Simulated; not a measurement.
# NbCl, PBE0: a self-consistent calculation at fixed positions

Program: an electronic-structure code (development build), plane waves with its own PAW datasets. The cell is a known structure type with other elements put in, at an estimated volume. It was generated, and needn't be a real material.

## Input

Lengths are in Å, energies in eV and positions fractional. Keys for the starting density, mixing and convergence are left out.

```yaml
crystal:
  lattice:
    - [0.0, 2.7196825, 2.7196825]
    - [2.7196825, 0.0, 2.7196825]
    - [2.7196825, 2.7196825, 0.0]
  atoms:
    - { symbol: Nb, position: [0.5, 0.5, 0.5], spin: 1.0 }
    - { symbol: Cl, position: [0.0, 0.0, 0.0], spin: 0.0 }
kpoints:
  mp_grid: { grid: [6, 6, 6], shift: [0, 0, 0] }
magnetization:
  spin_polarized: true
scf:
  occupations: { method: fermi_dirac }
hamiltonian:
  pseudopotentials: { kind: paw }
  xc: pbe0
basis:
  ecutwfc: 420
```

## Result

- Free energy: -5632.8226 eV per cell, -2816.4113 eV per atom (its zero depends on the PAW datasets)
- Energy extrapolated to zero smearing: -5632.8166 eV per cell
- Valence electrons: 20
- k-points at the start of the run: 16
- Spin: collinear
- Total spin moment of the cell: about 3.1 μB

Electrons near each atom are the smooth valence density's integral over a sphere (radii in Å: Nb 1.40, Cl 1.28). The spheres may overlap, only waves up to 11 Å⁻¹ are summed, and the values aren't ionic charges. The spin moments are the program's own, from other spheres that don't overlap.

| Atom | Electrons | Spin moment, μB |
|---|---|---|
| Nb 1 | 11.24 | 2.08 |
| Cl 2 | 6.36 | 0.11 |

Long-wave Fourier components of the smooth valence density, as its integral over the cell times exp(-iG·r), in electrons:

| h k l | d, Å | Re | Im |
|---|---|---|---|
| 0 0 1 | 3.140 | -3.53 | 0.00 |
| 0 1 0 | 3.140 | -3.53 | 0.00 |
| 1 0 0 | 3.140 | -3.53 | 0.00 |
| 1 1 1 | 3.140 | -3.53 | 0.00 |
| 0 1 1 | 2.720 | 9.05 | 0.00 |
| 1 0 1 | 2.720 | 9.05 | 0.00 |
| 1 1 0 | 2.720 | 9.05 | 0.00 |
| 1 -1 0 | 1.923 | 4.74 | 0.00 |
| 0 1 -1 | 1.923 | 4.74 | 0.00 |
| 1 0 -1 | 1.923 | 4.74 | 0.00 |
| 1 2 1 | 1.923 | 4.74 | 0.00 |
| 2 1 1 | 1.923 | 4.74 | 0.00 |
| 1 1 2 | 1.923 | 4.74 | 0.00 |
| 0 1 2 | 1.640 | -1.83 | 0.00 |

This state isn't known to be the ground state.
